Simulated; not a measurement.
# Cr2W2O8, PBE +U: a self-consistent calculation at fixed positions

Program: an electronic-structure code (development build), plane waves with its own PAW datasets. The cell is a known structure type with other elements put in, at an estimated volume. It was generated, and needn't be a real material.

## Input

Lengths are in Å, energies in eV and positions fractional. Keys for the starting density, mixing and convergence are left out.

```yaml
crystal:
  lattice:
    - [4.66566398, 0.0, 0.0]
    - [-0.72624169, 5.74499618, 0.0]
    - [-0.21177851, 0.11342358, 4.833456]
  atoms:
    - { symbol: Cr, position: [0.5065, 0.6608, 0.2555] }
    - { symbol: Cr, position: [0.4935, 0.3392, 0.7445] }
    - { symbol: W, position: [0.9775, 0.1729, 0.2447] }
    - { symbol: W, position: [0.0225, 0.8271, 0.7553] }
    - { symbol: O, position: [0.2635, 0.3802, 0.4015] }
    - { symbol: O, position: [0.7365, 0.6198, 0.5985] }
    - { symbol: O, position: [0.2175, 0.909, 0.4465] }
    - { symbol: O, position: [0.7825, 0.091, 0.5535] }
    - { symbol: O, position: [0.7527, 0.3567, 0.0745] }
    - { symbol: O, position: [0.2473, 0.6433, 0.9255] }
    - { symbol: O, position: [0.7845, 0.8778, 0.0729] }
    - { symbol: O, position: [0.2155, 0.1222, 0.9271] }
kpoints:
  mp_grid: { grid: [4, 3, 4], shift: [0.5, 0.0, 0.5] }
magnetization:
  spin_polarized: true
scf:
  occupations: { method: gaussian, width: 0.0645 }
hamiltonian:
  pseudopotentials: { kind: paw }
  xc: pbe
  hubbard:
    projectors: all-electron-ortho-atomic
    sites:
      - { species: Cr, l: d, u_eff: 3.58 }
      - { species: W, l: d, u_eff: 2.45 }
basis:
  ecutwfc: 420
```

## Result

- Free energy: -32058.6803 eV per cell, -2671.5567 eV per atom (its zero depends on the PAW datasets)
- Energy extrapolated to zero smearing: -32058.6803 eV per cell
- Valence electrons: 104
- k-points at the start of the run: 24 (the crystal's symmetry wasn't imposed)
- Spin: collinear
- Total spin moment of the cell: about 0.0 μB

Electrons near each atom are the smooth valence density's integral over a sphere (radii in Å: Cr 1.40, W 1.40, O 0.95). The spheres may overlap, only waves up to 11 Å⁻¹ are summed, and the values aren't ionic charges. The spin moments are the program's own, from other spheres that don't overlap.

| Atom | Electrons | Spin moment, μB |
|---|---|---|
| Cr 1 | 13.81 | 2.89 |
| Cr 2 | 13.81 | -2.89 |
| W 3 | 13.84 | -0.02 |
| W 4 | 13.84 | 0.02 |
| O 5 | 5.88 | 0.00 |
| O 6 | 5.88 | 0.00 |
| O 7 | 5.83 | -0.01 |
| O 8 | 5.83 | 0.01 |
| O 9 | 5.87 | 0.01 |
| O 10 | 5.87 | -0.01 |
| O 11 | 5.87 | -0.01 |
| O 12 | 5.87 | 0.01 |

Long-wave Fourier components of the smooth valence density, as its integral over the cell times exp(-iG·r), in electrons:

| h k l | d, Å | Re | Im |
|---|---|---|---|
| 0 1 0 | 5.743 | -0.19 | 0.00 |
| 0 0 1 | 4.833 | 0.20 | 0.00 |
| 1 0 0 | 4.625 | 0.77 | 0.00 |
| 1 -1 0 | 3.843 | 22.3 | 0.00 |
| 0 1 1 | 3.742 | -0.65 | 0.00 |
| 0 1 -1 | 3.656 | -0.29 | 0.00 |
| 1 0 -1 | 3.411 | -0.92 | 0.00 |
| 1 1 0 | 3.402 | 22.5 | 0.00 |
| 1 0 1 | 3.276 | 4.84 | 0.00 |
| 1 -1 -1 | 3.083 | -32.1 | 0.00 |
| 1 -1 1 | 2.938 | 26.5 | 0.00 |
| 0 2 0 | 2.872 | -13.1 | 0.00 |
| 1 1 -1 | 2.803 | 24.0 | 0.00 |
| 1 1 1 | 2.761 | -22.7 | 0.00 |

This state isn't known to be the ground state.
